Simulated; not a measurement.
# I2Na2O4F4Be, PBE: a self-consistent calculation at fixed positions

Program: an electronic-structure code (development build), plane waves with its own PAW datasets. The cell is a crystal's, with a point defect. It was generated, and needn't be a real material.

## Input

Lengths are in Å, energies in eV and positions fractional. Keys for the starting density, mixing and convergence are left out.

```yaml
crystal:
  lattice:
    - [3.48377, 3.667916, -0.000368]
    - [3.432902, -3.61946, -0.016045]
    - [0.017413, -0.015842, -7.344726]
  atoms:
    - { symbol: I, position: [0.562951, 0.474949, 0.751737] }
    - { symbol: I, position: [0.468035, 0.525618, 0.259029] }
    - { symbol: Na, position: [0.011584, 0.969012, 0.991976] }
    - { symbol: Na, position: [0.005802, 0.006054, 0.481424] }
    - { symbol: O, position: [0.674744, 0.270918, 0.935371] }
    - { symbol: O, position: [0.315609, 0.703721, 0.431581] }
    - { symbol: O, position: [0.303827, 0.678164, 0.087312] }
    - { symbol: O, position: [0.715182, 0.331437, 0.566879] }
    - { symbol: F, position: [0.273066, 0.132754, 0.720484] }
    - { symbol: F, position: [0.731554, 0.852918, 0.268439] }
    - { symbol: F, position: [0.186065, 0.204481, 0.255984] }
    - { symbol: F, position: [0.835062, 0.792177, 0.738915] }
    - { symbol: Be, position: [0.913745, 0.482962, 0.309059] }
kpoints:
  mp_grid: { grid: [4, 4, 3], shift: [0.5, 0.0, 0.0] }
magnetization:
  spin_polarized: false
scf:
  occupations: { method: fermi_dirac }
  lower_state_search: "off"
hamiltonian:
  pseudopotentials: { kind: paw }
  xc: pbe
basis:
  ecutwfc: 420
```

## Result

- Free energy: -23584.5279 eV per cell, -1814.1945 eV per atom (its zero depends on the PAW datasets)
- Energy extrapolated to zero smearing: -23584.4765 eV per cell
- Valence electrons: 106
- k-points at the start of the run: 24
- Spin: not polarised

Electrons near each atom are the smooth valence density's integral over a sphere (radii in Å: I 1.40, Na 1.40, O 0.95, F 0.96, Be 1.31). The spheres may overlap, only waves up to 11 Å⁻¹ are summed, and the values aren't ionic charges.

| Atom | Electrons |
|---|---|
| I 1 | 15.94 |
| I 2 | 16.45 |
| Na 3 | 8.37 |
| Na 4 | 8.59 |
| O 5 | 5.71 |
| O 6 | 5.80 |
| O 7 | 5.85 |
| O 8 | 5.81 |
| F 9 | 6.67 |
| F 10 | 6.74 |
| F 11 | 6.74 |
| F 12 | 6.71 |
| Be 13 | 1.62 |

Long-wave Fourier components of the smooth valence density, as its integral over the cell times exp(-iG·r), in electrons:

| h k l | d, Å | Re | Im |
|---|---|---|---|
| 0 0 1 | 7.345 | -4.22 | -2.82 |
| 1 0 0 | 5.052 | -12.6 | 1.78 |
| 0 1 0 | 4.982 | -7.56 | 1.44 |
| 1 0 1 | 4.163 | -14.4 | 0.34 |
| 1 0 -1 | 4.161 | 13.5 | -0.69 |
| 0 1 1 | 4.135 | 10.0 | 1.78 |
| 0 1 -1 | 4.111 | -9.11 | -0.66 |
| 0 0 2 | 3.672 | -20.2 | 2.41 |
| 1 -1 0 | 3.643 | 38.3 | -5.01 |
| 1 1 0 | 3.458 | 35.6 | -1.90 |
| 1 -1 -1 | 3.270 | -26.8 | 0.34 |
| 1 -1 1 | 3.258 | 22.3 | -2.44 |
| 1 1 1 | 3.134 | 1.93 | 4.40 |
| 1 1 -1 | 3.123 | 0.50 | 5.64 |

This state isn't known to be the ground state.
